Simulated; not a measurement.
# Zn2Ca2N2, a composed functional: a self-consistent calculation at fixed positions

Program: an electronic-structure code (development build), plane waves with its own PAW datasets. The cell is a known structure type with other elements put in, at an estimated volume, with no exact symmetry. It was generated, and needn't be a real material.

## Input

Lengths are in Å, energies in eV and positions fractional. Keys for the starting density, mixing and convergence are left out.

```yaml
crystal:
  lattice:
    - [3.35851024, -0.07127573, -0.00117519]
    - [-0.07127573, 3.39594207, -0.01794665]
    - [-0.00248701, -0.03799517, 7.04834093]
  atoms:
    - { symbol: Zn, position: [0.962435, 0.542027, 0.119158] }
    - { symbol: Zn, position: [0.497538, 0.999599, 0.927227] }
    - { symbol: Ca, position: [0.024875, 0.532875, 0.635324] }
    - { symbol: Ca, position: [0.474938, 0.952624, 0.355484] }
    - { symbol: "N", position: [0.002109, 0.501991, 0.330852] }
    - { symbol: "N", position: [0.428823, 0.020716, 0.634839] }
kpoints:
  mp_grid: { grid: [5, 5, 3], shift: [0.5, 0.0, 0.0] }
magnetization:
  spin_polarized: false
scf:
  occupations: { method: fermi_dirac, width: 0.0636 }
  lower_state_search: "off"
hamiltonian:
  pseudopotentials: { kind: paw }
  xc: { exchange: r2scan, correlation: pbe }
basis:
  ecutwfc: 500
```

## Result

- Free energy: -11062.9557 eV per cell, -1843.8259 eV per atom (its zero depends on the PAW datasets)
- Energy extrapolated to zero smearing: -11062.9392 eV per cell
- Valence electrons: 54
- k-points at the start of the run: 38
- Spin: not polarised

Electrons near each atom are the smooth valence density's integral over a sphere (radii in Å: Zn 1.40, Ca 1.40, N 1.02). The spheres may overlap, only waves up to 11 Å⁻¹ are summed, and the values aren't ionic charges.

| Atom | Electrons |
|---|---|
| Zn 1 | 12.74 |
| Zn 2 | 11.28 |
| Ca 3 | 9.07 |
| Ca 4 | 9.19 |
| N 5 | 5.36 |
| N 6 | 4.96 |

Long-wave Fourier components of the smooth valence density, as its integral over the cell times exp(-iG·r), in electrons:

| h k l | d, Å | Re | Im |
|---|---|---|---|
| 0 0 1 | 7.048 | 1.30 | -3.56 |
| 0 0 2 | 3.524 | 1.28 | -2.61 |
| 0 1 0 | 3.393 | 0.16 | 5.07 |
| 1 0 0 | 3.356 | 0.13 | -1.71 |
| 0 1 -1 | 3.070 | -1.00 | -6.40 |
| 0 1 1 | 3.045 | 3.70 | 6.71 |
| 1 0 -1 | 3.031 | -3.95 | 9.69 |
| 1 0 1 | 3.029 | 1.03 | -2.55 |
| 0 1 -2 | 2.458 | 3.58 | -16.9 |
| 1 -1 0 | 2.438 | -28.4 | -4.78 |
| 1 0 -2 | 2.432 | -5.31 | 17.5 |
| 0 1 2 | 2.431 | 5.82 | 16.2 |
| 1 0 2 | 2.429 | -4.06 | -16.5 |
| 0 0 3 | 2.349 | 9.99 | 3.91 |

This state isn't known to be the ground state.
